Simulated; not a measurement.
# CsHB2S7, PBE: a self-consistent calculation at fixed positions

Program: an electronic-structure code (development build), plane waves with its own PAW datasets. The cell is a known structure type with other elements put in, at an estimated volume. It was generated, and needn't be a real material.

## Input

Lengths are in Å, energies in eV and positions fractional. Keys for the starting density, mixing and convergence are left out.

```yaml
crystal:
  lattice:
    - [4.121325, 4.581805, 0.0]
    - [4.121325, -4.581805, 0.0]
    - [0.853869, 0.0, -6.423426]
  atoms:
    - { symbol: Cs, position: [0.89716, 0.10284, 0.0] }
    - { symbol: H, position: [0.48837, 0.51163, 0.5] }
    - { symbol: B, position: [0.94007, 0.66113, 0.5753] }
    - { symbol: B, position: [0.33887, 0.05993, 0.4247] }
    - { symbol: S, position: [0.67587, 0.64289, 0.7663] }
    - { symbol: S, position: [0.35711, 0.32413, 0.2337] }
    - { symbol: S, position: [0.84387, 0.52393, 0.3352] }
    - { symbol: S, position: [0.47607, 0.15613, 0.6648] }
    - { symbol: S, position: [0.17438, 0.54942, 0.7166] }
    - { symbol: S, position: [0.45058, 0.82562, 0.2834] }
    - { symbol: S, position: [0.0073, 0.9927, 0.5] }
kpoints:
  mp_grid: { grid: [3, 3, 3], shift: [0.5, 0.5, 0.5] }
magnetization:
  spin_polarized: false
scf:
  occupations: { method: fermi_dirac }
  lower_state_search: "off"
hamiltonian:
  pseudopotentials: { kind: paw }
  xc: pbe
basis:
  ecutwfc: 420
```

## Result

- Free energy: -12310.0035 eV per cell, -1119.0912 eV per atom (its zero depends on the PAW datasets)
- Energy extrapolated to zero smearing: -12309.8069 eV per cell
- Valence electrons: 58
- k-points at the start of the run: 10
- Spin: not polarised

Electrons near each atom are the smooth valence density's integral over a sphere (radii in Å: Cs 1.40, H 0.66, B 1.15, S 1.32). The spheres may overlap, only waves up to 11 Å⁻¹ are summed, and the values aren't ionic charges.

| Atom | Electrons |
|---|---|
| Cs 1 | 6.70 |
| H 2 | 0.39 |
| B 3 | 3.07 |
| B 4 | 3.07 |
| S 5 | 5.12 |
| S 6 | 5.12 |
| S 7 | 5.10 |
| S 8 | 5.10 |
| S 9 | 5.13 |
| S 10 | 5.13 |
| S 11 | 5.27 |

Long-wave Fourier components of the smooth valence density, as its integral over the cell times exp(-iG·r), in electrons:

| h k l | d, Å | Re | Im |
|---|---|---|---|
| 0 0 1 | 6.423 | -9.53 | 0.00 |
| 0 1 0 | 6.098 | 0.56 | -0.59 |
| 1 0 0 | 6.098 | 0.56 | 0.59 |
| 0 1 1 | 4.657 | -1.16 | -6.33 |
| 1 0 1 | 4.657 | -1.16 | 6.33 |
| 1 -1 0 | 4.582 | 4.28 | -2.42 |
| 0 1 -1 | 4.220 | 2.89 | -1.51 |
| 1 0 -1 | 4.220 | 2.89 | 1.51 |
| 1 1 0 | 4.085 | -3.31 | 0.00 |
| 1 -1 1 | 3.730 | 0.87 | 9.35 |
| 1 -1 -1 | 3.730 | 0.87 | 9.35 |
| 1 1 1 | 3.673 | -0.81 | 0.00 |
| 1 1 -1 | 3.258 | 8.71 | 0.00 |
| 0 0 2 | 3.212 | -4.99 | 0.00 |

This state isn't known to be the ground state.
